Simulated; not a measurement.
# Se2Sn2Zr2, r2SCAN: a self-consistent calculation at fixed positions

Program: an electronic-structure code (development build), plane waves with its own PAW datasets. The cell is a known structure type with other elements put in, then strained and with its atoms displaced. It was generated, and needn't be a real material.

## Input

Lengths are in Å, energies in eV and positions fractional. Keys for the starting density, mixing and convergence are left out.

```yaml
crystal:
  lattice:
    - [3.856572, 0.057892, -0.065621]
    - [0.057892, 3.743482, 0.002724]
    - [-0.145825, 0.006054, 8.719946]
  atoms:
    - { symbol: Se, position: [0.974423, 0.563018, 0.654874] }
    - { symbol: Se, position: [0.446783, 0.980554, 0.373423] }
    - { symbol: Sn, position: [0.989324, 0.024736, 0.006971] }
    - { symbol: Sn, position: [0.448638, 0.472048, 0.968919] }
    - { symbol: Zr, position: [0.041028, 0.533513, 0.281233] }
    - { symbol: Zr, position: [0.495846, 0.957897, 0.703217] }
kpoints:
  mp_grid: { grid: [5, 5, 2], shift: [0.5, 0.0, 0.0] }
magnetization:
  spin_polarized: false
scf:
  occupations: { method: methfessel_paxton, width: 0.0369 }
  lower_state_search: "off"
hamiltonian:
  pseudopotentials: { kind: paw }
  xc: r2scan
basis:
  ecutwfc: 500
```

## Result

- Free energy: -31426.6429 eV per cell, -5237.7738 eV per atom (its zero depends on the PAW datasets)
- Energy extrapolated to zero smearing: -31426.6430 eV per cell
- Valence electrons: 84
- k-points at the start of the run: 26
- Spin: not polarised

Electrons near each atom are the smooth valence density's integral over a sphere (radii in Å: Se 1.40, Sn 1.40, Zr 1.40). The spheres may overlap, only waves up to 11 Å⁻¹ are summed, and the values aren't ionic charges.

| Atom | Electrons |
|---|---|
| Se 1 | 15.41 |
| Se 2 | 15.33 |
| Sn 3 | 12.67 |
| Sn 4 | 12.67 |
| Zr 5 | 10.03 |
| Zr 6 | 10.16 |

Long-wave Fourier components of the smooth valence density, as its integral over the cell times exp(-iG·r), in electrons:

| h k l | d, Å | Re | Im |
|---|---|---|---|
| 0 0 1 | 8.716 | 1.28 | 3.40 |
| 0 0 2 | 4.358 | 0.66 | 2.55 |
| 1 0 0 | 3.854 | 0.74 | -6.70 |
| 0 1 0 | 3.742 | 0.84 | 6.65 |
| 1 0 -1 | 3.569 | 8.10 | -2.61 |
| 1 0 1 | 3.481 | -2.85 | 2.39 |
| 0 1 1 | 3.441 | -5.35 | -14.2 |
| 0 1 -1 | 3.436 | 0.36 | -0.60 |
| 1 0 -2 | 2.937 | -9.77 | 17.6 |
| 0 0 3 | 2.905 | 40.0 | -0.54 |
| 0 1 2 | 2.842 | 7.81 | 4.71 |
| 1 0 2 | 2.840 | 3.53 | -19.0 |
| 0 1 -2 | 2.836 | 1.17 | -17.3 |
| 1 1 0 | 2.727 | -14.7 | 1.66 |

This state isn't known to be the ground state.
